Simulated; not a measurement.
# CTl, PBE: a self-consistent calculation at fixed positions

Program: an electronic-structure code (development build), plane waves with its own PAW datasets. The cell is a crystal's, with a point defect. It was generated, and needn't be a real material.

## Input

Lengths are in Å, energies in eV and positions fractional. Keys for the starting density, mixing and convergence are left out.

```yaml
crystal:
  lattice:
    - [4.088433, -0.011441, -0.01477]
    - [-0.011441, 4.215684, 0.020696]
    - [-0.01477, 0.020696, 4.086661]
  atoms:
    - { symbol: C, position: [0.040533, 0.019677, 0.043441] }
    - { symbol: Tl, position: [0.520551, 0.542657, 0.509141] }
kpoints:
  mp_grid: { grid: [5, 4, 5], shift: [0.5, 0.5, 0.0] }
magnetization:
  spin_polarized: false
scf:
  occupations: { method: gaussian, width: 0.1309 }
  lower_state_search: "off"
hamiltonian:
  pseudopotentials: { kind: paw }
  xc: pbe
basis:
  ecutwfc: 420
```

## Result

- Free energy: -11688.2373 eV per cell, -5844.1187 eV per atom (its zero depends on the PAW datasets)
- Energy extrapolated to zero smearing: -11688.2217 eV per cell
- Valence electrons: 17
- k-points at the start of the run: 50
- Spin: not polarised

Electrons near each atom are the smooth valence density's integral over a sphere (radii in Å: C 1.06, Tl 1.40). The spheres may overlap, only waves up to 11 Å⁻¹ are summed, and the values aren't ionic charges.

| Atom | Electrons |
|---|---|
| C 1 | 2.92 |
| Tl 2 | 11.07 |

Long-wave Fourier components of the smooth valence density, as its integral over the cell times exp(-iG·r), in electrons:

| h k l | d, Å | Re | Im |
|---|---|---|---|
| 0 1 0 | 4.215 | -5.83 | 2.04 |
| 1 0 0 | 4.088 | -6.04 | 0.42 |
| 0 0 1 | 4.086 | -6.11 | -0.27 |
| 0 1 1 | 2.949 | 8.33 | -2.97 |
| 1 -1 0 | 2.943 | 8.75 | 0.66 |
| 1 1 0 | 2.927 | 8.11 | -3.36 |
| 0 1 -1 | 2.920 | 8.57 | -1.09 |
| 1 0 -1 | 2.901 | 8.67 | -0.44 |
| 1 0 1 | 2.880 | 8.22 | -2.24 |
| 1 -1 -1 | 2.402 | -3.70 | -0.82 |
| 1 1 1 | 2.381 | -3.51 | 1.40 |
| 1 1 -1 | 2.377 | -3.45 | 1.57 |
| 1 -1 1 | 2.374 | -3.83 | -0.98 |
| 0 2 0 | 2.108 | 4.77 | -2.45 |

This state isn't known to be the ground state.
